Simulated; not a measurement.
# Bi2Pd4Nd4, PBE: a self-consistent calculation at fixed positions

Program: an electronic-structure code (development build), plane waves with its own PAW datasets. The cell is a known structure type with other elements put in, then strained and with its atoms displaced. It was generated, and needn't be a real material.

## Input

Lengths are in Å, energies in eV and positions fractional. Keys for the starting density, mixing and convergence are left out.

```yaml
crystal:
  lattice:
    - [7.88522, 0.053168, 0.167499]
    - [0.053168, 7.816127, 0.024069]
    - [0.080075, 0.011506, 3.673349]
  atoms:
    - { symbol: Bi, position: [0.988646, 0.00534, 0.002602] }
    - { symbol: Bi, position: [0.504615, 0.489749, 0.997584] }
    - { symbol: Pd, position: [0.389285, 0.871656, 0.007011] }
    - { symbol: Pd, position: [0.127386, 0.390613, 0.020298] }
    - { symbol: Pd, position: [0.62718, 0.116826, 0.978489] }
    - { symbol: Pd, position: [0.882522, 0.639455, 0.005002] }
    - { symbol: Nd, position: [0.176274, 0.673253, 0.508494] }
    - { symbol: Nd, position: [0.317513, 0.176218, 0.517358] }
    - { symbol: Nd, position: [0.822232, 0.324276, 0.522795] }
    - { symbol: Nd, position: [0.674351, 0.819667, 0.497768] }
kpoints:
  mp_grid: { grid: [3, 3, 5], shift: [0.0, 0.0, 0.0] }
magnetization:
  spin_polarized: false
scf:
  occupations: { method: fermi_dirac }
  lower_state_search: "off"
hamiltonian:
  pseudopotentials: { kind: paw }
  xc: pbe
basis:
  ecutwfc: 420
```

## Result

- Free energy: -82010.1811 eV per cell, -8201.0181 eV per atom (its zero depends on the PAW datasets)
- Energy extrapolated to zero smearing: -82009.0201 eV per cell
- Valence electrons: 158
- k-points at the start of the run: 23
- Spin: not polarised

Electrons near each atom are the smooth valence density's integral over a sphere (radii in Å: Bi 1.40, Pd 1.40, Nd 1.40). The spheres may overlap, only waves up to 11 Å⁻¹ are summed, and the values aren't ionic charges.

| Atom | Electrons |
|---|---|
| Bi 1 | 12.94 |
| Bi 2 | 12.93 |
| Pd 3 | 17.39 |
| Pd 4 | 17.42 |
| Pd 5 | 17.42 |
| Pd 6 | 17.42 |
| Nd 7 | 11.63 |
| Nd 8 | 11.60 |
| Nd 9 | 11.62 |
| Nd 10 | 11.67 |

Long-wave Fourier components of the smooth valence density, as its integral over the cell times exp(-iG·r), in electrons:

| h k l | d, Å | Re | Im |
|---|---|---|---|
| 1 0 0 | 7.879 | -0.32 | 1.66 |
| 0 1 0 | 7.816 | -0.14 | 1.86 |
| 1 1 0 | 5.586 | -17.4 | 4.19 |
| 1 -1 0 | 5.512 | -16.0 | 3.11 |
| 2 0 0 | 3.940 | 1.71 | -0.08 |
| 0 2 0 | 3.908 | 0.26 | 0.22 |
| 0 0 1 | 3.671 | 39.9 | 1.48 |
| 2 1 0 | 3.537 | -13.2 | 5.75 |
| 1 2 0 | 3.520 | 12.8 | -5.22 |
| 2 -1 0 | 3.499 | 15.1 | 0.01 |
| 1 -2 0 | 3.482 | -13.3 | 2.06 |
| 1 0 1 | 3.384 | -2.73 | -0.69 |
| 0 1 1 | 3.330 | 2.84 | 3.25 |
| 0 1 -1 | 3.315 | -1.68 | -0.26 |

This state isn't known to be the ground state.
